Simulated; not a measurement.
# La4Ni2O8, PBE +U: a self-consistent calculation at fixed positions

Program: an electronic-structure code (development build), plane waves with its own PAW datasets. The cell matches entry 2002186 of the Crystallography Open Database, at 1.018 times its volume per atom.

## Input

Lengths are in Å, energies in eV and positions fractional. Keys for the starting density, mixing and convergence are left out.

```yaml
crystal:
  lattice:
    - [0.0, 3.89912109, 0.0]
    - [1.94956054, -1.94956054, 6.37932827]
    - [-3.89912109, 0.0, 12.75865654]
  atoms:
    - { symbol: La, position: [0.18125, 0.3625, 0.18125] }
    - { symbol: La, position: [0.68125, 0.3625, 0.68125] }
    - { symbol: La, position: [0.31875, 0.6375, 0.31875] }
    - { symbol: La, position: [0.81875, 0.6375, 0.81875] }
    - { symbol: Ni, position: [0.0, 0.0, 0.0], spin: 2.0 }
    - { symbol: Ni, position: [0.5, 0.0, 0.5], spin: -2.0 }
    - { symbol: O, position: [0.0, 0.0, 0.5] }
    - { symbol: O, position: [0.5, 0.0, 0.0] }
    - { symbol: O, position: [0.25, 0.5, 0.75] }
    - { symbol: O, position: [0.75, 0.5, 0.25] }
    - { symbol: O, position: [0.08985, 0.1797, 0.08985] }
    - { symbol: O, position: [0.58985, 0.1797, 0.58985] }
    - { symbol: O, position: [0.41015, 0.8203, 0.41015] }
    - { symbol: O, position: [0.91015, 0.8203, 0.91015] }
kpoints:
  mp_grid: { grid: [5, 5, 3], shift: [0.0, 0.0, 0.0] }
magnetization:
  spin_polarized: true
scf:
  occupations: { method: fermi_dirac }
hamiltonian:
  pseudopotentials: { kind: paw }
  xc: pbe
  hubbard:
    projectors: all-electron-ortho-atomic
    sites: [{ species: Ni, l: d, u_eff: 6.7 }, { species: O, l: p, u_eff: 1.8 }]
basis:
  ecutwfc: 420
```

## Result

- Free energy: -41226.7079 eV per cell, -2944.7648 eV per atom (its zero depends on the PAW datasets)
- Energy extrapolated to zero smearing: -41226.7078 eV per cell
- Valence electrons: 128
- k-points at the start of the run: 24
- Spin: collinear
- Total spin moment of the cell: about 0.0 μB

Electrons near each atom are the smooth valence density's integral over a sphere (radii in Å: La 1.40, Ni 1.38, O 0.95). The spheres may overlap, only waves up to 11 Å⁻¹ are summed, and the values aren't ionic charges. The spin moments are the program's own, from other spheres that don't overlap.

| Atom | Electrons | Spin moment, μB |
|---|---|---|
| La 1 | 8.15 | 0.00 |
| La 2 | 8.15 | 0.00 |
| La 3 | 8.15 | 0.00 |
| La 4 | 8.15 | 0.00 |
| Ni 5 | 18.04 | 1.67 |
| Ni 6 | 18.04 | -1.67 |
| O 7 | 5.78 | -0.06 |
| O 8 | 5.78 | 0.06 |
| O 9 | 5.78 | 0.00 |
| O 10 | 5.78 | 0.00 |
| O 11 | 5.64 | 0.04 |
| O 12 | 5.64 | -0.04 |
| O 13 | 5.64 | -0.04 |
| O 14 | 5.64 | 0.04 |

Long-wave Fourier components of the smooth valence density, as its integral over the cell times exp(-iG·r), in electrons:

| h k l | d, Å | Re | Im |
|---|---|---|---|
| 0 1 2 | 6.379 | 36.5 | 0.00 |
| 1 -1 -1 | 3.729 | 23.8 | 0.00 |
| 1 0 1 | 3.729 | 23.8 | 0.00 |
| 0 0 2 | 3.729 | 23.8 | 0.00 |
| 0 1 0 | 3.729 | 23.8 | 0.00 |
| 0 2 4 | 3.190 | 26.2 | 0.00 |
| 1 -2 -3 | 2.874 | 21.9 | 0.00 |
| 1 1 3 | 2.874 | 21.9 | 0.00 |
| 0 1 4 | 2.874 | 21.9 | 0.00 |
| 0 2 2 | 2.874 | 21.9 | 0.00 |
| 1 0 -1 | 2.757 | 39.8 | 0.00 |
| 1 -1 1 | 2.757 | 39.8 | 0.00 |
| 1 0 3 | 2.531 | -3.54 | 0.00 |
| 1 -1 -3 | 2.531 | -3.54 | 0.00 |

This state isn't known to be the ground state.
